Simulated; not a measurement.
# Co2Sc6C8, PBE: a self-consistent calculation at fixed positions

Program: an electronic-structure code (development build), plane waves with its own PAW datasets. The cell is disordered. It was generated, and needn't be a real material.

## Input

Lengths are in Å, energies in eV and positions fractional. Keys for the starting density, mixing and convergence are left out.

```yaml
crystal:
  lattice:
    - [6.050841, 0.508494, -0.276577]
    - [0.438815, 6.530887, 0.886758]
    - [-0.280208, 0.224519, 5.124081]
  atoms:
    - { symbol: Co, position: [0.736655, 0.28237, 0.148954] }
    - { symbol: Co, position: [0.980885, 0.963333, 0.560108] }
    - { symbol: Sc, position: [0.391772, 0.836493, 0.785245] }
    - { symbol: Sc, position: [0.373264, 0.319507, 0.822905] }
    - { symbol: Sc, position: [0.258614, 0.182346, 0.340621] }
    - { symbol: Sc, position: [0.604542, 0.848206, 0.304946] }
    - { symbol: Sc, position: [0.996802, 0.937864, 0.067181] }
    - { symbol: Sc, position: [0.89488, 0.461749, 0.522395] }
    - { symbol: C, position: [0.596698, 0.284082, 0.492059] }
    - { symbol: C, position: [0.116231, 0.616183, 0.792579] }
    - { symbol: C, position: [0.640936, 0.531919, 0.826216] }
    - { symbol: C, position: [0.663312, 0.025406, 0.648624] }
    - { symbol: C, position: [0.384238, 0.604408, 0.499796] }
    - { symbol: C, position: [0.315634, 0.536571, 0.195198] }
    - { symbol: C, position: [0.012129, 0.316557, 0.961871] }
    - { symbol: C, position: [0.901569, 0.611744, 0.084724] }
kpoints:
  mp_grid: { grid: [3, 3, 4], shift: [0.0, 0.5, 0.5] }
magnetization:
  spin_polarized: false
scf:
  occupations: { method: fermi_dirac }
  lower_state_search: "off"
hamiltonian:
  pseudopotentials: { kind: paw }
  xc: pbe
basis:
  ecutwfc: 420
```

## Result

- Free energy: -25058.8311 eV per cell, -1566.1769 eV per atom (its zero depends on the PAW datasets)
- Energy extrapolated to zero smearing: -25058.6456 eV per cell
- Valence electrons: 132
- k-points at the start of the run: 18
- Spin: not polarised

Electrons near each atom are the smooth valence density's integral over a sphere (radii in Å: Co 1.39, Sc 1.40, C 1.06). The spheres may overlap, only waves up to 11 Å⁻¹ are summed, and the values aren't ionic charges.

| Atom | Electrons |
|---|---|
| Co 1 | 17.01 |
| Co 2 | 16.82 |
| Sc 3 | 9.94 |
| Sc 4 | 9.99 |
| Sc 5 | 9.96 |
| Sc 6 | 9.75 |
| Sc 7 | 9.77 |
| Sc 8 | 9.91 |
| C 9 | 3.69 |
| C 10 | 3.44 |
| C 11 | 3.51 |
| C 12 | 3.67 |
| C 13 | 3.56 |
| C 14 | 3.42 |
| C 15 | 3.55 |
| C 16 | 3.41 |

Long-wave Fourier components of the smooth valence density, as its integral over the cell times exp(-iG·r), in electrons:

| h k l | d, Å | Re | Im |
|---|---|---|---|
| 0 1 0 | 6.419 | 8.34 | -10.9 |
| 1 0 0 | 5.970 | 7.27 | 8.82 |
| 0 0 1 | 5.020 | -6.70 | -3.44 |
| 1 1 0 | 4.776 | 16.1 | -0.25 |
| 0 1 1 | 4.378 | -20.7 | -7.08 |
| 1 0 -1 | 4.101 | -18.8 | 1.82 |
| 1 -1 0 | 4.055 | 3.69 | -4.01 |
| 0 1 -1 | 3.633 | 1.92 | -4.29 |
| 1 0 1 | 3.627 | 8.89 | 0.23 |
| 1 1 1 | 3.535 | 1.09 | 2.11 |
| 1 -1 -1 | 3.526 | -9.65 | -5.68 |
| 1 1 -1 | 3.389 | 8.74 | 0.44 |
| 0 2 0 | 3.209 | 0.52 | 24.0 |
| 1 2 0 | 3.040 | 14.5 | 1.27 |

This state isn't known to be the ground state.
